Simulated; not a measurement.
# PrTe, PBE: a self-consistent calculation at fixed positions

Program: an electronic-structure code (development build), plane waves with its own PAW datasets. The cell is a known structure type with other elements put in, at an estimated volume. It was generated, and needn't be a real material.

## Input

Lengths are in Å, energies in eV and positions fractional. Keys for the starting density, mixing and convergence are left out.

```yaml
crystal:
  lattice:
    - [0.0, 3.092411, 3.092411]
    - [3.092411, 0.0, 3.092411]
    - [3.092411, 3.092411, 0.0]
  atoms:
    - { symbol: Pr, position: [0.0, 0.0, 0.0] }
    - { symbol: Te, position: [0.5, 0.5, 0.5] }
kpoints:
  mp_grid: { grid: [5, 5, 5], shift: [0.0, 0.0, 0.0] }
magnetization:
  spin_polarized: false
scf:
  occupations: { method: gaussian, width: 0.0553 }
  lower_state_search: "off"
hamiltonian:
  pseudopotentials: { kind: paw }
  xc: pbe
basis:
  ecutwfc: 420
```

## Result

- Free energy: -13916.6496 eV per cell, -6958.3248 eV per atom (its zero depends on the PAW datasets)
- Energy extrapolated to zero smearing: -13916.6309 eV per cell
- Valence electrons: 29
- k-points at the start of the run: 10
- Spin: not polarised

Electrons near each atom are the smooth valence density's integral over a sphere (radii in Å: Pr 1.40, Te 1.40). The spheres may overlap, only waves up to 11 Å⁻¹ are summed, and the values aren't ionic charges.

| Atom | Electrons |
|---|---|
| Pr 1 | 10.48 |
| Te 2 | 14.31 |

Long-wave Fourier components of the smooth valence density, as its integral over the cell times exp(-iG·r), in electrons:

| h k l | d, Å | Re | Im |
|---|---|---|---|
| 0 0 1 | 3.571 | -3.85 | 0.00 |
| 0 1 0 | 3.571 | -3.85 | 0.00 |
| 1 0 0 | 3.571 | -3.85 | 0.00 |
| 1 1 1 | 3.571 | -3.85 | 0.00 |
| 0 1 1 | 3.092 | 15.5 | 0.00 |
| 1 0 1 | 3.092 | 15.5 | 0.00 |
| 1 1 0 | 3.092 | 15.5 | 0.00 |
| 0 1 -1 | 2.187 | 9.83 | 0.00 |
| 1 0 -1 | 2.187 | 9.83 | 0.00 |
| 1 1 2 | 2.187 | 9.83 | 0.00 |
| 1 2 1 | 2.187 | 9.83 | 0.00 |
| 1 -1 0 | 2.187 | 9.83 | 0.00 |
| 2 1 1 | 2.187 | 9.83 | 0.00 |
| 0 1 2 | 1.865 | -3.42 | 0.00 |

This state isn't known to be the ground state.
